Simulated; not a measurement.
# AgCl4, PBE: a self-consistent calculation at fixed positions

Program: an electronic-structure code (development build), plane waves with its own PAW datasets. The system is an isolated atom, molecule or cluster in a periodic box.

## Input

Lengths are in Å, energies in eV and positions fractional. Keys for the starting density, mixing and convergence are left out.

```yaml
crystal:
  lattice:
    - [13.036602, 0.0, 0.0]
    - [0.0, 13.036602, 0.0]
    - [0.0, 0.0, 13.036602]
  atoms:
    - { symbol: Ag, position: [0.5, 0.5, 0.5], spin: 1.0 }
    - { symbol: Cl, position: [0.689022392, 0.5, 0.5], spin: 0.0 }
    - { symbol: Cl, position: [0.5, 0.689022392, 0.5], spin: 0.0 }
    - { symbol: Cl, position: [0.310977608, 0.5, 0.5], spin: 0.0 }
    - { symbol: Cl, position: [0.5, 0.310977608, 0.5], spin: 0.0 }
kpoints:
  mp_grid: { grid: [1, 1, 1], shift: [0.0, 0.0, 0.0] }
magnetization:
  spin_polarized: true
scf:
  occupations: { method: fermi_dirac }
hamiltonian:
  pseudopotentials: { kind: paw }
  xc: pbe
basis:
  ecutwfc: 420
```

## Result

- Free energy: -11908.0210 eV per cell, -2381.6042 eV per atom (its zero depends on the PAW datasets)
- Energy extrapolated to zero smearing: -11907.9185 eV per cell
- Valence electrons: 47
- k-points at the start of the run: 1
- Spin: collinear
- Total spin moment of the cell: about -0.7 μB

Electrons near each atom are the smooth valence density's integral over a sphere (radii in Å: Ag 1.40, Cl 1.28). The spheres may overlap, only waves up to 11 Å⁻¹ are summed, and the values aren't ionic charges. The spin moments are the program's own, from other spheres that don't overlap.

| Atom | Electrons | Spin moment, μB |
|---|---|---|
| Ag 1 | 17.87 | 0.00 |
| Cl 2 | 5.99 | -0.14 |
| Cl 3 | 5.99 | -0.14 |
| Cl 4 | 5.99 | -0.14 |
| Cl 5 | 5.99 | -0.14 |

Long-wave Fourier components of the smooth valence density, as its integral over the cell times exp(-iG·r), in electrons:

| h k l | d, Å | Re | Im |
|---|---|---|---|
| 0 0 1 | 13.037 | -45.4 | 0.00 |
| 0 1 0 | 13.037 | -36.9 | 0.00 |
| 1 0 0 | 13.037 | -36.9 | 0.00 |
| 0 1 1 | 9.218 | 35.8 | 0.00 |
| 0 1 -1 | 9.218 | 35.8 | 0.00 |
| 1 0 1 | 9.218 | 35.8 | 0.00 |
| 1 0 -1 | 9.218 | 35.8 | 0.00 |
| 1 1 0 | 9.218 | 27.6 | 0.00 |
| 1 -1 0 | 9.218 | 27.6 | 0.00 |
| 1 1 1 | 7.527 | -26.8 | 0.00 |
| 1 1 -1 | 7.527 | -26.8 | 0.00 |
| 1 -1 1 | 7.527 | -26.8 | 0.00 |
| 1 -1 -1 | 7.527 | -26.8 | 0.00 |
| 0 0 2 | 6.518 | 41.1 | 0.00 |

This state isn't known to be the ground state.
